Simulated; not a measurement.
# Se2K4, PBE: a self-consistent calculation at fixed positions

Program: an electronic-structure code (development build), plane waves with its own PAW datasets. The cell is strained, with displaced atoms. It was generated, and needn't be a real material.

## Input

Lengths are in Å, energies in eV and positions fractional. Keys for the starting density, mixing and convergence are left out.

```yaml
crystal:
  lattice:
    - [-3.818728, 7.632722, 3.7433]
    - [3.824035, -0.022795, 3.794198]
    - [3.835633, 3.84201, -0.034393]
  atoms:
    - { symbol: Se, position: [0.987745, 0.985832, 0.046044] }
    - { symbol: Se, position: [0.518552, 0.529097, 0.968506] }
    - { symbol: K, position: [0.120849, 0.402431, 0.229306] }
    - { symbol: K, position: [0.634621, 0.92677, 0.243518] }
    - { symbol: K, position: [0.375854, 0.089254, 0.781553] }
    - { symbol: K, position: [0.872065, 0.622235, 0.789028] }
kpoints:
  mp_grid: { grid: [2, 4, 4], shift: [0.5, 0.5, 0.0] }
magnetization:
  spin_polarized: false
scf:
  occupations: { method: cold, width: 0.0598 }
  lower_state_search: "off"
hamiltonian:
  pseudopotentials: { kind: paw }
  xc: pbe
basis:
  ecutwfc: 420
```

## Result

- Free energy: -17095.6898 eV per cell, -2849.2816 eV per atom (its zero depends on the PAW datasets)
- Energy extrapolated to zero smearing: -17095.6898 eV per cell
- Valence electrons: 68
- k-points at the start of the run: 16
- Spin: not polarised

Electrons near each atom are the smooth valence density's integral over a sphere (radii in Å: Se 1.40, K 1.40). The spheres may overlap, only waves up to 11 Å⁻¹ are summed, and the values aren't ionic charges.

| Atom | Electrons |
|---|---|
| Se 1 | 15.02 |
| Se 2 | 15.01 |
| K 3 | 7.85 |
| K 4 | 7.88 |
| K 5 | 7.84 |
| K 6 | 7.88 |

Long-wave Fourier components of the smooth valence density, as its integral over the cell times exp(-iG·r), in electrons:

| h k l | d, Å | Re | Im |
|---|---|---|---|
| 1 0 0 | 8.773 | 0.42 | 3.64 |
| 1 0 1 | 4.646 | 0.76 | -4.71 |
| 0 1 1 | 4.610 | -2.64 | -2.57 |
| 0 1 0 | 4.603 | 1.54 | 3.91 |
| 0 0 1 | 4.444 | 30.3 | -1.46 |
| 1 -1 0 | 4.426 | 22.5 | 0.55 |
| 1 1 1 | 4.390 | 27.9 | -3.26 |
| 2 0 0 | 4.386 | 25.8 | -1.00 |
| 2 0 1 | 3.834 | 1.21 | -0.24 |
| 1 -1 -1 | 3.829 | 0.72 | -1.25 |
| 1 1 0 | 3.798 | 0.89 | 0.00 |
| 2 -1 0 | 3.516 | 1.04 | 2.30 |
| 1 0 -1 | 3.515 | 0.03 | 8.36 |
| 2 1 1 | 3.478 | -1.95 | 3.19 |

This state isn't known to be the ground state.
